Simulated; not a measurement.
# SnCoS4Cu2, PBE +U: a self-consistent calculation at fixed positions

Program: an electronic-structure code (development build), plane waves with its own PAW datasets. The cell is strained, with displaced atoms. It was generated, and needn't be a real material.

## Input

Lengths are in Å, energies in eV and positions fractional. Keys for the starting density, mixing and convergence are left out.

```yaml
crystal:
  lattice:
    - [0.012, 5.247029, -0.003555]
    - [5.253356, 0.012, 0.003824]
    - [2.628855, 2.633069, -5.270402]
  atoms:
    - { symbol: Sn, position: [0.472917, 0.469596, 0.013936] }
    - { symbol: Co, position: [0.995627, 0.006888, 0.976474], spin: 3.0 }
    - { symbol: S, position: [0.343562, 0.344373, 0.73623] }
    - { symbol: S, position: [0.597449, 0.082519, 0.281709] }
    - { symbol: S, position: [0.840866, 0.890741, 0.754419] }
    - { symbol: S, position: [0.107223, 0.615902, 0.267757] }
    - { symbol: Cu, position: [0.751618, 0.240036, 0.489238], spin: 1.0 }
    - { symbol: Cu, position: [0.279923, 0.741775, 0.458247], spin: 1.0 }
kpoints:
  mp_grid: { grid: [4, 4, 4], shift: [0.5, 0.0, 0.0] }
magnetization:
  spin_polarized: true
scf:
  occupations: { method: fermi_dirac, width: 0.0157 }
hamiltonian:
  pseudopotentials: { kind: paw }
  xc: pbe
  hubbard:
    projectors: all-electron-ortho-atomic
    sites:
      - { species: Co, l: d, u_eff: 4.73 }
      - { species: Cu, l: d, u_eff: 2.96 }
      - { species: S, l: p, u_eff: 0.0 }
    v: [{ species: [Co, S], l: [d, p], v: 0.55, r_cut: 2.502 }]
basis:
  ecutwfc: 420
```

## Result

- Free energy: -28008.1470 eV per cell, -3501.0184 eV per atom (its zero depends on the PAW datasets)
- Energy extrapolated to zero smearing: -28008.1470 eV per cell
- Valence electrons: 93
- k-points at the start of the run: 32
- Spin: collinear
- Total spin moment of the cell: about 3.0 μB

Electrons near each atom are the smooth valence density's integral over a sphere (radii in Å: Sn 1.40, Co 1.39, S 1.32, Cu 1.40). The spheres may overlap, only waves up to 11 Å⁻¹ are summed, and the values aren't ionic charges. The spin moments are the program's own, from other spheres that don't overlap.

| Atom | Electrons | Spin moment, μB |
|---|---|---|
| Sn 1 | 12.50 | 0.01 |
| Co 2 | 16.76 | 2.26 |
| S 3 | 5.64 | 0.04 |
| S 4 | 5.75 | 0.05 |
| S 5 | 5.59 | 0.05 |
| S 6 | 5.69 | 0.04 |
| Cu 7 | 19.13 | 0.04 |
| Cu 8 | 19.25 | 0.04 |

Long-wave Fourier components of the smooth valence density, as its integral over the cell times exp(-iG·r), in electrons:

| h k l | d, Å | Re | Im |
|---|---|---|---|
| 0 0 1 | 5.271 | -9.37 | -4.27 |
| 0 1 0 | 4.705 | 5.83 | -2.76 |
| 1 0 1 | 4.700 | 3.79 | 1.95 |
| 0 1 1 | 4.699 | 8.48 | 2.10 |
| 1 0 0 | 4.695 | 0.94 | -1.28 |
| 1 1 1 | 3.721 | -8.58 | -0.43 |
| 1 -1 0 | 3.704 | -8.32 | 6.92 |
| 1 1 0 | 3.040 | 46.5 | 11.8 |
| 1 1 2 | 3.040 | 49.7 | 2.84 |
| 1 -1 1 | 3.033 | 49.6 | 12.7 |
| 1 -1 -1 | 3.028 | 49.3 | -20.1 |
| 0 1 -1 | 2.923 | 0.63 | -4.20 |
| 1 0 2 | 2.921 | 6.10 | 4.80 |
| 0 1 2 | 2.919 | -2.00 | 1.67 |

This state isn't known to be the ground state.
